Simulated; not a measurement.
# LiAg4Sb2, a composed functional: a self-consistent calculation at fixed positions

Program: an electronic-structure code (development build), plane waves with its own PAW datasets. The cell is a known structure type with other elements put in, at an estimated volume. It was generated, and needn't be a real material.

## Input

Lengths are in Å, energies in eV and positions fractional. Keys for the starting density, mixing and convergence are left out.

```yaml
crystal:
  lattice:
    - [2.283013, 3.954288, 0.0]
    - [-2.283013, 3.954288, 0.0]
    - [0.0, -2.636192, 7.954633]
  atoms:
    - { symbol: Li, position: [0.0, 0.0, 0.0] }
    - { symbol: Ag, position: [0.14196, 0.14196, 0.42588] }
    - { symbol: Ag, position: [0.85804, 0.85804, 0.57412] }
    - { symbol: Ag, position: [0.43411, 0.43411, 0.30233] }
    - { symbol: Ag, position: [0.56589, 0.56589, 0.69767] }
    - { symbol: Sb, position: [0.25634, 0.25634, 0.76902] }
    - { symbol: Sb, position: [0.74366, 0.74366, 0.23098] }
kpoints:
  mp_grid: { grid: [5, 5, 3], shift: [0.5, 0.5, 0.5] }
magnetization:
  spin_polarized: false
scf:
  occupations: { method: methfessel_paxton, width: 0.037 }
  lower_state_search: "off"
hamiltonian:
  pseudopotentials: { kind: paw }
  xc: { exchange: { slater: 0.87, rpw86: 0.13 }, correlation: vwn5 }
basis:
  ecutwfc: 420
```

## Result

- Free energy: -42897.5215 eV per cell, -6128.2174 eV per atom (its zero depends on the PAW datasets)
- Energy extrapolated to zero smearing: -42897.5214 eV per cell
- Valence electrons: 109
- k-points at the start of the run: 24
- Spin: not polarised

Electrons near each atom are the smooth valence density's integral over a sphere (radii in Å: Li 1.40, Ag 1.40, Sb 1.40). The spheres may overlap, only waves up to 11 Å⁻¹ are summed, and the values aren't ionic charges.

| Atom | Electrons |
|---|---|
| Li 1 | 2.35 |
| Ag 2 | 18.17 |
| Ag 3 | 18.17 |
| Ag 4 | 18.22 |
| Ag 5 | 18.22 |
| Sb 6 | 13.23 |
| Sb 7 | 13.23 |

Long-wave Fourier components of the smooth valence density, as its integral over the cell times exp(-iG·r), in electrons:

| h k l | d, Å | Re | Im |
|---|---|---|---|
| 0 0 1 | 7.955 | -37.4 | 0.00 |
| 0 0 2 | 3.977 | -24.7 | 0.00 |
| 0 1 0 | 3.901 | -7.32 | 0.00 |
| 1 0 0 | 3.901 | -7.32 | 0.00 |
| 1 1 -1 | 3.901 | -7.32 | 0.00 |
| 0 1 -1 | 3.753 | -5.43 | 0.00 |
| 1 0 -1 | 3.753 | -5.43 | 0.00 |
| 1 1 0 | 3.753 | -5.42 | 0.00 |
| 1 1 -2 | 3.296 | -6.06 | 0.00 |
| 0 1 1 | 3.296 | -6.06 | 0.00 |
| 1 0 1 | 3.296 | -6.06 | 0.00 |
| 0 1 -2 | 3.045 | 4.03 | 0.00 |
| 1 0 -2 | 3.045 | 4.03 | 0.00 |
| 1 1 1 | 3.045 | 4.04 | 0.00 |

This state isn't known to be the ground state.
